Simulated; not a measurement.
# Os2P4, ωPBEh: a self-consistent calculation at fixed positions

Program: an electronic-structure code (development build), plane waves with its own PAW datasets. The cell is a known structure type with other elements put in, then strained and with its atoms displaced. It was generated, and needn't be a real material.

## Input

Lengths are in Å, energies in eV and positions fractional. Keys for the starting density, mixing and convergence are left out.

```yaml
crystal:
  lattice:
    - [5.253603, -0.10623, -0.040793]
    - [-0.121512, 6.087135, 0.018294]
    - [-0.02271, 0.008904, 2.930278]
  atoms:
    - { symbol: Os, position: [0.993686, 0.998044, 0.008998] }
    - { symbol: Os, position: [0.501306, 0.502514, 0.487373] }
    - { symbol: P, position: [0.165371, 0.371567, 0.993201] }
    - { symbol: P, position: [0.825639, 0.625156, 0.003606] }
    - { symbol: P, position: [0.67689, 0.137044, 0.502004] }
    - { symbol: P, position: [0.324445, 0.870736, 0.4922] }
kpoints:
  mp_grid: { grid: [2, 2, 4], shift: [0, 0, 0] }
magnetization:
  spin_polarized: false
scf:
  occupations: { method: fermi_dirac, width: 0.011 }
hamiltonian:
  pseudopotentials: { kind: paw }
  xc: wpbeh
basis:
  ecutwfc: 420
```

## Result

The hybrid ran on the mesh above. Its free energy and density were then corrected to a 4×3×6 mesh, by adding the change that a PBE run showed between the two meshes.

- Free energy: -25780.8698 eV per cell, -4296.8116 eV per atom (its zero depends on the PAW datasets)
- Valence electrons: 52
- k-points at the start of the run: 12
- Spin: not polarised

Electrons near each atom are the smooth valence density's integral over a sphere (radii in Å: Os 1.40, P 1.39). The spheres may overlap, only waves up to 11 Å⁻¹ are summed, and the values aren't ionic charges.

| Atom | Electrons |
|---|---|
| Os 1 | 15.20 |
| Os 2 | 15.24 |
| P 3 | 4.82 |
| P 4 | 4.94 |
| P 5 | 4.81 |
| P 6 | 4.75 |

Long-wave Fourier components of the smooth valence density, as the integral over the cell of the density times exp(-iG·r), in electrons:

| h k l | d, Å | Re | Im |
|---|---|---|---|
| 0 1 0 | 6.083 | -0.22 | 0.21 |
| 1 0 0 | 5.250 | 0.23 | 0.75 |
| 1 -1 0 | 4.056 | 19.4 | 0.32 |
| 1 1 0 | 3.898 | 19.3 | 0.06 |
| 0 2 0 | 3.042 | 17.8 | -0.07 |
| 0 0 1 | 2.930 | 0.03 | -1.26 |
| 1 -2 0 | 2.679 | -4.30 | -0.16 |
| 0 1 1 | 2.646 | 12.4 | 0.13 |
| 0 1 -1 | 2.634 | 12.1 | -0.13 |
| 2 0 0 | 2.625 | 12.7 | 0.41 |
| 1 2 0 | 2.587 | 3.97 | 0.78 |
| 1 0 -1 | 2.575 | 17.5 | 0.06 |
| 1 0 1 | 2.542 | 17.2 | 0.46 |
| 2 -1 0 | 2.446 | 2.24 | 0.59 |

This state isn't known to be the ground state.
